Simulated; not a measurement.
# Tl2HgGeSe4, PBE: a self-consistent calculation at fixed positions

Program: an electronic-structure code (development build), plane waves with its own PAW datasets. The cell is a slab in vacuum. It was generated, and needn't be a real material.

## Input

Lengths are in Å, energies in eV and positions fractional. Keys for the starting density, mixing and convergence are left out.

```yaml
crystal:
  lattice:
    - [6.49675, 0.0, 0.0]
    - [0.076483, -11.11697, 0.0]
    - [0.0, 0.0, 10.263574]
  atoms:
    - { symbol: Tl, position: [0.345517, 0.688384, 0.160238] }
    - { symbol: Tl, position: [0.346533, 0.199315, 0.165822] }
    - { symbol: Hg, position: [0.974837, 0.44687, 0.029143] }
    - { symbol: Ge, position: [0.965578, 0.938335, 0.028886] }
    - { symbol: Se, position: [0.11871, 0.947763, 0.250238] }
    - { symbol: Se, position: [0.845944, 0.629695, 0.183324] }
    - { symbol: Se, position: [0.60055, 0.95356, 0.060213] }
    - { symbol: Se, position: [0.839307, 0.265673, 0.177348] }
kpoints:
  mp_grid: { grid: [3, 2, 1], shift: [0.0, 0.5, 0.0] }
magnetization:
  spin_polarized: false
scf:
  occupations: { method: fermi_dirac }
  lower_state_search: "off"
hamiltonian:
  pseudopotentials: { kind: paw }
  xc: pbe
basis:
  ecutwfc: 420
```

## Result

- Free energy: -62870.5464 eV per cell, -7858.8183 eV per atom (its zero depends on the PAW datasets)
- Energy extrapolated to zero smearing: -62870.3776 eV per cell
- Valence electrons: 124
- k-points at the start of the run: 3
- Spin: not polarised

Electrons near each atom are the smooth valence density's integral over a sphere (radii in Å: Tl 1.40, Hg 1.40, Ge 1.40, Se 1.40). The spheres may overlap, only waves up to 11 Å⁻¹ are summed, and the values aren't ionic charges.

| Atom | Electrons |
|---|---|
| Tl 1 | 11.10 |
| Tl 2 | 11.10 |
| Hg 3 | 18.46 |
| Ge 4 | 12.63 |
| Se 5 | 14.80 |
| Se 6 | 14.72 |
| Se 7 | 14.83 |
| Se 8 | 14.72 |

Long-wave Fourier components of the smooth valence density, as its integral over the cell times exp(-iG·r), in electrons:

| h k l | d, Å | Re | Im |
|---|---|---|---|
| 0 1 0 | 11.117 | 11.0 | 3.86 |
| 0 0 1 | 10.264 | 71.9 | -75.7 |
| 0 1 1 | 7.541 | 5.08 | -6.16 |
| 0 1 -1 | 7.541 | 0.44 | 8.06 |
| 1 0 0 | 6.497 | 32.5 | 10.8 |
| 1 1 0 | 5.626 | -8.17 | -12.4 |
| 1 -1 0 | 5.592 | -15.9 | -7.43 |
| 0 2 0 | 5.559 | 14.6 | 10.7 |
| 1 0 1 | 5.489 | 19.2 | -1.33 |
| 1 0 -1 | 5.489 | 16.7 | 29.6 |
| 0 0 2 | 5.132 | -4.08 | -59.0 |
| 1 1 1 | 4.933 | -30.0 | -5.23 |
| 1 1 -1 | 4.933 | -4.21 | 3.05 |
| 1 -1 1 | 4.911 | -30.8 | 13.9 |

This state isn't known to be the ground state.
